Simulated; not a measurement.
# Sn5S6Yb3, r2SCAN: a self-consistent calculation at fixed positions

Program: an electronic-structure code (development build), plane waves with its own PAW datasets. The cell is a known structure type with other elements put in, at an estimated volume. It was generated, and needn't be a real material.

## Input

Lengths are in Å, energies in eV and positions fractional. Keys for the starting density, mixing and convergence are left out.

```yaml
crystal:
  lattice:
    - [-2.306736, 5.196893, 6.77858]
    - [4.613472, 0.0, 0.0]
    - [2.306736, 5.196893, -6.77858]
  atoms:
    - { symbol: Sn, position: [0.67812, 0.33069, 0.01674] }
    - { symbol: Sn, position: [0.98326, 0.33069, 0.32188] }
    - { symbol: Sn, position: [0.32188, 0.66931, 0.98326] }
    - { symbol: Sn, position: [0.01674, 0.66931, 0.67812] }
    - { symbol: S, position: [0.69303, 0.5, 0.69303] }
    - { symbol: S, position: [0.30697, 0.5, 0.30697] }
    - { symbol: Yb, position: [0.30821, 0.30821, 0.69179] }
    - { symbol: Yb, position: [0.69179, 0.69179, 0.30821] }
    - { symbol: Sn, position: [0.5, 0.0, 0.5] }
    - { symbol: S, position: [0.40492, 0.1217, 0.16152] }
    - { symbol: S, position: [0.83848, 0.1217, 0.59508] }
    - { symbol: S, position: [0.59508, 0.8783, 0.83848] }
    - { symbol: S, position: [0.16152, 0.8783, 0.40492] }
    - { symbol: Yb, position: [0.0, 0.0, 0.0] }
kpoints:
  mp_grid: { grid: [3, 4, 3], shift: [0.5, 0.0, 0.5] }
magnetization:
  spin_polarized: false
scf:
  occupations: { method: fermi_dirac }
  lower_state_search: standard
hamiltonian:
  pseudopotentials: { kind: paw }
  xc: r2scan
basis:
  ecutwfc: 500
```

## Result

- Free energy: -77048.2328 eV per cell, -5503.4452 eV per atom (its zero depends on the PAW datasets)
- Energy extrapolated to zero smearing: -77048.0633 eV per cell
- Valence electrons: 178
- k-points at the start of the run: 14
- Spin: not polarised

Electrons near each atom are the smooth valence density's integral over a sphere (radii in Å: Sn 1.40, S 1.32, Yb 1.40). The spheres may overlap, only waves up to 11 Å⁻¹ are summed, and the values aren't ionic charges.

| Atom | Electrons |
|---|---|
| Sn 1 | 12.17 |
| Sn 2 | 12.17 |
| Sn 3 | 12.17 |
| Sn 4 | 12.17 |
| S 5 | 5.27 |
| S 6 | 5.27 |
| Yb 7 | 21.94 |
| Yb 8 | 21.94 |
| Sn 9 | 12.13 |
| S 10 | 5.27 |
| S 11 | 5.27 |
| S 12 | 5.27 |
| S 13 | 5.27 |
| Yb 14 | 21.89 |

Long-wave Fourier components of the smooth valence density, as its integral over the cell times exp(-iG·r), in electrons:

| h k l | d, Å | Re | Im |
|---|---|---|---|
| 0 0 1 | 8.249 | 0.89 | 0.00 |
| 1 0 0 | 8.249 | 0.89 | 0.00 |
| 1 0 -1 | 6.779 | -13.2 | 0.00 |
| 1 0 1 | 5.197 | 34.0 | 0.00 |
| 0 1 0 | 4.367 | -0.83 | 0.00 |
| 1 -1 -1 | 4.367 | -0.83 | 0.00 |
| 0 1 1 | 4.217 | 23.2 | 0.00 |
| 1 -1 0 | 4.217 | 23.2 | 0.00 |
| 1 0 -2 | 4.144 | 18.7 | 0.00 |
| 2 0 -1 | 4.144 | 18.7 | 0.00 |
| 0 0 2 | 4.124 | 1.49 | 0.00 |
| 2 0 0 | 4.124 | 1.49 | 0.00 |
| 0 1 -1 | 3.580 | -4.45 | 0.00 |
| 1 1 0 | 3.580 | -4.45 | 0.00 |

This state isn't known to be the ground state.
